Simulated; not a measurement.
# GdRbO2, PBE: a self-consistent calculation at fixed positions

Program: an electronic-structure code (development build), plane waves with its own PAW datasets. The cell is a known structure type with other elements put in, at an estimated volume. It was generated, and needn't be a real material.

## Input

Lengths are in Å, energies in eV and positions fractional. Keys for the starting density, mixing and convergence are left out.

```yaml
crystal:
  lattice:
    - [3.48382, 0.0, 0.0]
    - [-1.74191, 3.017084, 0.0]
    - [-1.74191, 1.005695, 6.349291]
  atoms:
    - { symbol: Gd, position: [0.5, 0.5, 0.5] }
    - { symbol: Rb, position: [0.0, 0.0, 0.0] }
    - { symbol: O, position: [0.22, 0.78, 0.66] }
    - { symbol: O, position: [0.78, 0.22, 0.34] }
kpoints:
  mp_grid: { grid: [6, 6, 3], shift: [0.0, 0.0, 0.5] }
magnetization:
  spin_polarized: false
scf:
  occupations: { method: fermi_dirac }
  lower_state_search: "off"
hamiltonian:
  pseudopotentials: { kind: paw }
  xc: pbe
basis:
  ecutwfc: 420
```

## Result

- Free energy: -13732.1859 eV per cell, -3433.0465 eV per atom (its zero depends on the PAW datasets)
- Energy extrapolated to zero smearing: -13731.8376 eV per cell
- Valence electrons: 39
- k-points at the start of the run: 34
- Spin: not polarised

Electrons near each atom are the smooth valence density's integral over a sphere (radii in Å: Gd 1.40, Rb 1.40, O 0.95). The spheres may overlap, only waves up to 11 Å⁻¹ are summed, and the values aren't ionic charges.

| Atom | Electrons |
|---|---|
| Gd 1 | 16.18 |
| Rb 2 | 7.52 |
| O 3 | 5.68 |
| O 4 | 5.68 |

Long-wave Fourier components of the smooth valence density, as its integral over the cell times exp(-iG·r), in electrons:

| h k l | d, Å | Re | Im |
|---|---|---|---|
| 0 0 1 | 6.349 | -14.5 | 0.00 |
| 0 0 2 | 3.175 | 11.4 | 0.00 |
| 0 1 0 | 2.980 | -4.61 | 0.00 |
| 1 0 0 | 2.980 | -4.61 | 0.00 |
| 1 -1 -1 | 2.980 | -4.61 | 0.00 |
| 0 1 1 | 2.876 | 5.83 | 0.00 |
| 1 0 -1 | 2.876 | 5.83 | 0.00 |
| 1 -1 0 | 2.876 | 5.83 | 0.00 |
| 0 1 -1 | 2.549 | 18.2 | 0.00 |
| 1 0 1 | 2.549 | 18.2 | 0.00 |
| 1 -1 -2 | 2.549 | 18.2 | 0.00 |
| 1 0 -2 | 2.365 | 0.49 | 0.00 |
| 0 1 2 | 2.365 | 0.49 | 0.00 |
| 1 -1 1 | 2.365 | 0.49 | 0.00 |

This state isn't known to be the ground state.
